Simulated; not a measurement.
# Ba2Hg2Ge2Se8, r2SCAN: a self-consistent calculation at fixed positions

Program: an electronic-structure code (development build), plane waves with its own PAW datasets. The cell matches entry 4002952 of the Crystallography Open Database, at 1.009 times its volume per atom.

## Input

Lengths are in Å, energies in eV and positions fractional. Keys for the starting density, mixing and convergence are left out.

```yaml
crystal:
  lattice:
    - [-11.28881257, 0.0, 0.0]
    - [0.0, -5.53307282, 3.35239118]
    - [0.0, 5.53307282, 3.35239118]
  atoms:
    - { symbol: Ba, position: [0.0, 0.99968, 0.99968] }
    - { symbol: Ba, position: [0.5, 0.99968, 0.99968] }
    - { symbol: Hg, position: [0.75, 0.60214, 0.26426] }
    - { symbol: Hg, position: [0.25, 0.26426, 0.60214] }
    - { symbol: Ge, position: [0.75, 0.26324, 0.69656] }
    - { symbol: Ge, position: [0.25, 0.69656, 0.26324] }
    - { symbol: Se, position: [0.41699, 0.92513, 0.46627] }
    - { symbol: Se, position: [0.58301, 0.46627, 0.92513] }
    - { symbol: Se, position: [0.08301, 0.92513, 0.46627] }
    - { symbol: Se, position: [0.91699, 0.46627, 0.92513] }
    - { symbol: Se, position: [0.75, 0.89248, 0.69392] }
    - { symbol: Se, position: [0.25, 0.69392, 0.89248] }
    - { symbol: Se, position: [0.75, 0.18434, 0.30746] }
    - { symbol: Se, position: [0.25, 0.30746, 0.18434] }
kpoints:
  mp_grid: { grid: [2, 3, 3], shift: [0.5, 0.0, 0.0] }
magnetization:
  spin_polarized: false
scf:
  occupations: { method: fermi_dirac, width: 0.0101 }
  lower_state_search: "off"
hamiltonian:
  pseudopotentials: { kind: paw }
  xc: r2scan
basis:
  ecutwfc: 500
```

## Result

- Free energy: -92028.8298 eV per cell, -6573.4878 eV per atom (its zero depends on the PAW datasets)
- Energy extrapolated to zero smearing: -92028.8298 eV per cell
- Valence electrons: 216
- k-points at the start of the run: 4
- Spin: not polarised

Electrons near each atom are the smooth valence density's integral over a sphere (radii in Å: Ba 1.40, Hg 1.40, Ge 1.40, Se 1.40). The spheres may overlap, only waves up to 11 Å⁻¹ are summed, and the values aren't ionic charges.

| Atom | Electrons |
|---|---|
| Ba 1 | 7.31 |
| Ba 2 | 7.31 |
| Hg 3 | 18.55 |
| Hg 4 | 18.55 |
| Ge 5 | 13.12 |
| Ge 6 | 13.12 |
| Se 7 | 15.06 |
| Se 8 | 15.06 |
| Se 9 | 15.06 |
| Se 10 | 15.06 |
| Se 11 | 15.11 |
| Se 12 | 15.11 |
| Se 13 | 15.10 |
| Se 14 | 15.10 |

Long-wave Fourier components of the smooth valence density, as its integral over the cell times exp(-iG·r), in electrons:

| h k l | d, Å | Re | Im |
|---|---|---|---|
| 0 0 1 | 5.734 | -1.99 | -4.66 |
| 0 1 0 | 5.734 | -1.99 | -4.66 |
| 2 0 0 | 5.644 | -73.2 | 0.00 |
| 0 1 -1 | 5.533 | -52.0 | 0.00 |
| 1 0 1 | 5.113 | -9.60 | 8.72 |
| 1 0 -1 | 5.113 | 9.60 | 8.72 |
| 1 1 0 | 5.113 | 9.60 | -8.72 |
| 1 -1 0 | 5.113 | -9.60 | -8.72 |
| 1 1 -1 | 4.968 | 18.3 | 0.00 |
| 1 -1 1 | 4.968 | -18.3 | 0.00 |
| 2 0 1 | 4.023 | 21.1 | 13.5 |
| 2 0 -1 | 4.023 | 21.1 | -13.5 |
| 2 1 0 | 4.023 | 21.1 | 13.5 |
| 2 -1 0 | 4.023 | 21.1 | -13.5 |

This state isn't known to be the ground state.
